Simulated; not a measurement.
# Ce3GaBr3, a composed functional +U: a self-consistent calculation at fixed positions

Program: an electronic-structure code (development build), plane waves with its own PAW datasets. The cell is strained, with displaced atoms. It was generated, and needn't be a real material.

## Input

Lengths are in Å, energies in eV and positions fractional. Keys for the starting density, mixing and convergence are left out.

```yaml
crystal:
  lattice:
    - [6.018767, -0.001708, -0.010167]
    - [-0.001708, 5.985414, -0.019308]
    - [-0.010167, -0.019308, 5.975583]
  atoms:
    - { symbol: Ce, position: [0.504658, 0.493645, 0.995146] }
    - { symbol: Ce, position: [0.002742, 0.499893, 0.487865] }
    - { symbol: Ce, position: [0.494182, 0.997764, 0.497485] }
    - { symbol: Ga, position: [0.500156, 0.502371, 0.496248] }
    - { symbol: Br, position: [0.498534, 0.004777, 0.002016] }
    - { symbol: Br, position: [0.998109, 0.502723, 0.9981] }
    - { symbol: Br, position: [0.999414, 0.993404, 0.502985] }
kpoints:
  mp_grid: { grid: [3, 3, 3], shift: [0.0, 0.5, 0.5] }
magnetization:
  spin_polarized: false
scf:
  occupations: { method: methfessel_paxton, width: 0.0248 }
hamiltonian:
  pseudopotentials: { kind: paw }
  xc: { exchange: r2scan, correlation: pbe }
  hubbard:
    projectors: all-electron-ortho-atomic
    sites: [{ species: Ce, l: f, u_eff: 6.39 }]
basis:
  ecutwfc: 500
```

## Result

- Free energy: -31937.2039 eV per cell, -4562.4577 eV per atom (its zero depends on the PAW datasets)
- Energy extrapolated to zero smearing: -31937.2042 eV per cell
- Valence electrons: 70
- k-points at the start of the run: 14
- Spin: not polarised

Electrons near each atom are the smooth valence density's integral over a sphere (radii in Å: Ce 1.40, Ga 1.40, Br 1.40). The spheres may overlap, only waves up to 11 Å⁻¹ are summed, and the values aren't ionic charges.

| Atom | Electrons |
|---|---|
| Ce 1 | 9.31 |
| Ce 2 | 9.32 |
| Ce 3 | 9.31 |
| Ga 4 | 12.22 |
| Br 5 | 6.25 |
| Br 6 | 6.24 |
| Br 7 | 6.24 |

Eigenvalues of the Hubbard occupation matrices (for one spin):

- Ce 1 4f: 0.00 0.00 0.00 0.00 0.00 0.01 0.55
- Ce 2 4f: 0.00 0.00 0.00 0.00 0.00 0.01 0.55
- Ce 3 4f: 0.00 0.00 0.00 0.00 0.00 0.01 0.55

Long-wave Fourier components of the smooth valence density, as its integral over the cell times exp(-iG·r), in electrons:

| h k l | d, Å | Re | Im |
|---|---|---|---|
| 1 0 0 | 6.019 | -15.5 | -0.18 |
| 0 1 0 | 5.985 | -15.4 | 0.09 |
| 0 0 1 | 5.976 | -15.4 | -0.75 |
| 1 0 -1 | 4.248 | -0.60 | 0.77 |
| 1 -1 0 | 4.245 | -0.69 | -0.88 |
| 1 1 0 | 4.243 | -0.63 | 0.00 |
| 0 1 -1 | 4.242 | -0.64 | -1.25 |
| 1 0 1 | 4.233 | -0.66 | 0.39 |
| 0 1 1 | 4.215 | -0.62 | -0.34 |
| 1 1 -1 | 3.471 | -3.73 | -0.20 |
| 1 -1 1 | 3.464 | -3.76 | -0.08 |
| 1 -1 -1 | 3.457 | -3.81 | -1.15 |
| 1 1 1 | 3.448 | -3.79 | 0.88 |
| 2 0 0 | 3.009 | 31.5 | 0.05 |

This state isn't known to be the ground state.
